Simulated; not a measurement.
# Cs4Si2As4, a composed functional: a self-consistent calculation at fixed positions

Program: an electronic-structure code (development build), plane waves with its own PAW datasets. The cell is strained, with displaced atoms. It was generated, and needn't be a real material.

## Input

Lengths are in Å, energies in eV and positions fractional. Keys for the starting density, mixing and convergence are left out.

```yaml
crystal:
  lattice:
    - [-0.04712, -0.149349, 6.659891]
    - [7.514486, -3.964468, 3.365072]
    - [7.443182, 3.738836, -3.470944]
  atoms:
    - { symbol: Cs, position: [0.351946, 0.008058, 0.701106] }
    - { symbol: Cs, position: [0.654171, 0.993134, 0.303042] }
    - { symbol: Cs, position: [0.176277, 0.6864, 0.027322] }
    - { symbol: Cs, position: [0.833902, 0.303902, 0.981025] }
    - { symbol: Si, position: [0.246432, 0.482524, 0.501955] }
    - { symbol: Si, position: [0.750348, 0.499948, 0.507393] }
    - { symbol: As, position: [0.345065, 0.740979, 0.436759] }
    - { symbol: As, position: [0.670336, 0.245754, 0.575437] }
    - { symbol: As, position: [0.145252, 0.437621, 0.737796] }
    - { symbol: As, position: [0.8492, 0.567614, 0.247866] }
kpoints:
  mp_grid: { grid: [4, 3, 3], shift: [0.0, 0.5, 0.0] }
magnetization:
  spin_polarized: false
scf:
  occupations: { method: fermi_dirac }
  lower_state_search: "off"
hamiltonian:
  pseudopotentials: { kind: paw }
  xc: { exchange: r2scan, correlation: pbe }
basis:
  ecutwfc: 500
```

## Result

- Free energy: -43481.9982 eV per cell, -4348.1998 eV per atom (its zero depends on the PAW datasets)
- Energy extrapolated to zero smearing: -43481.9981 eV per cell
- Valence electrons: 104
- k-points at the start of the run: 19
- Spin: not polarised

Electrons near each atom are the smooth valence density's integral over a sphere (radii in Å: Cs 1.40, Si 1.40, As 1.40). The spheres may overlap, only waves up to 11 Å⁻¹ are summed, and the values aren't ionic charges.

| Atom | Electrons |
|---|---|
| Cs 1 | 6.70 |
| Cs 2 | 6.69 |
| Cs 3 | 6.70 |
| Cs 4 | 6.70 |
| Si 5 | 3.37 |
| Si 6 | 3.36 |
| As 7 | 14.09 |
| As 8 | 14.11 |
| As 9 | 14.23 |
| As 10 | 14.17 |

Long-wave Fourier components of the smooth valence density, as its integral over the cell times exp(-iG·r), in electrons:

| h k l | d, Å | Re | Im |
|---|---|---|---|
| 0 1 1 | 7.476 | 23.6 | 0.61 |
| 0 1 0 | 6.822 | -23.2 | -0.12 |
| 0 0 1 | 6.653 | -22.7 | 0.78 |
| 1 0 -1 | 6.114 | 0.54 | 0.40 |
| 1 1 0 | 6.045 | -0.13 | -0.05 |
| 1 1 -1 | 5.109 | -1.01 | -0.83 |
| 1 0 0 | 4.880 | 0.82 | 0.88 |
| 1 2 0 | 4.237 | 21.1 | 0.02 |
| 0 2 1 | 4.220 | -10.6 | 0.21 |
| 1 0 -2 | 4.199 | -21.1 | 0.49 |
| 1 -1 -1 | 4.147 | 21.3 | -0.61 |
| 0 1 2 | 4.100 | -9.44 | 2.49 |
| 1 1 1 | 4.029 | -18.9 | 0.05 |
| 1 -1 -2 | 4.018 | 1.24 | -0.01 |

This state isn't known to be the ground state.
